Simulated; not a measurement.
# Ir4Cm2, PBE with spin-orbit coupling: a self-consistent calculation at fixed positions

Program: an electronic-structure code (development build), plane waves with its own PAW datasets. The cell is strained, with displaced atoms. It was generated, and needn't be a real material.

## Input

Lengths are in Å, energies in eV and positions fractional. Keys for the starting density, mixing and convergence are left out.

```yaml
crystal:
  lattice:
    - [0.017552, 3.8352, 3.809519]
    - [3.822181, -0.000512, 3.827583]
    - [3.816253, 3.847337, 0.005415]
  atoms:
    - { symbol: Ir, position: [0.595422, 0.635554, 0.620884], spin: 1, spin_axis: [0.87444, 0.17881, -0.45098] }
    - { symbol: Ir, position: [0.122218, 0.670899, 0.582553], spin: 1, spin_axis: [0.87444, 0.17881, -0.45098] }
    - { symbol: Ir, position: [0.680849, 0.593479, 0.10918], spin: 1, spin_axis: [0.87444, 0.17881, -0.45098] }
    - { symbol: Ir, position: [0.582925, 0.104232, 0.631085], spin: 1, spin_axis: [0.87444, 0.17881, -0.45098] }
    - { symbol: Cm, position: [0.036778, 0.976687, 0.972874], spin: 7, spin_axis: [0.87444, 0.17881, -0.45098] }
    - { symbol: Cm, position: [0.156981, 0.301879, 0.29919], spin: 7, spin_axis: [0.87444, 0.17881, -0.45098] }
kpoints:
  mp_grid: { grid: [4, 4, 4], shift: [0.0, 0.5, 0.5] }
magnetization:
  noncollinear: true
  spin_orbit: true
scf:
  occupations: { method: fermi_dirac }
hamiltonian:
  pseudopotentials: { kind: paw_fr }
  xc: pbe
basis:
  ecutwfc: 420
```

## Result

- Free energy: -80485.0846 eV per cell, -13414.1808 eV per atom (its zero depends on the PAW datasets)
- Energy extrapolated to zero smearing: -80485.0057 eV per cell
- Valence electrons: 104
- k-points at the start of the run: 64
- Spin: spinor wavefunctions
- Total spin moment of the cell: about (0.2, 0.6, -0.2) μB

Electrons near each atom are the smooth valence density's integral over a sphere (radii in Å: Ir 1.40, Cm 1.40). The spheres may overlap, only waves up to 11 Å⁻¹ are summed, and the values aren't ionic charges. The spin moments are the program's own, under a smooth weight round each atom that overlaps its neighbours', so an atom can show some of a neighbour's spin and they needn't add up to the total.

| Atom | Electrons | Spin moment (x, y, z), μB |
|---|---|---|
| Ir 1 | 16.15 | 0.00, 0.00, 0.00 |
| Ir 2 | 16.11 | 0.00, 0.00, 0.00 |
| Ir 3 | 16.08 | 0.01, -0.01, -0.02 |
| Ir 4 | 16.08 | 0.00, 0.00, 0.00 |
| Cm 5 | 15.55 | -3.42, 2.96, 3.34 |
| Cm 6 | 15.61 | 3.59, -2.44, -3.54 |

Long-wave Fourier components of the smooth valence density, as its integral over the cell times exp(-iG·r), in electrons:

| h k l | d, Å | Re | Im |
|---|---|---|---|
| 0 1 0 | 4.423 | -6.71 | 10.3 |
| 1 1 1 | 4.423 | -3.07 | -5.29 |
| 0 0 1 | 4.414 | -10.8 | 6.64 |
| 1 0 0 | 4.396 | 1.59 | 2.87 |
| 1 0 1 | 3.841 | 5.33 | -4.25 |
| 1 1 0 | 3.816 | -1.49 | -5.18 |
| 0 1 1 | 3.810 | -3.68 | 10.1 |
| 0 1 -1 | 2.712 | 15.7 | -8.28 |
| 1 1 2 | 2.709 | 15.4 | 2.34 |
| 1 2 1 | 2.705 | 16.6 | -7.38 |
| 2 1 1 | 2.703 | 13.7 | 1.73 |
| 1 -1 0 | 2.701 | 11.8 | -2.76 |
| 1 0 -1 | 2.688 | 13.5 | 13.4 |
| 1 0 2 | 2.316 | 19.1 | 17.1 |

This state isn't known to be the ground state. An open f shell has many self-consistent states, and a run often ends in a higher one.
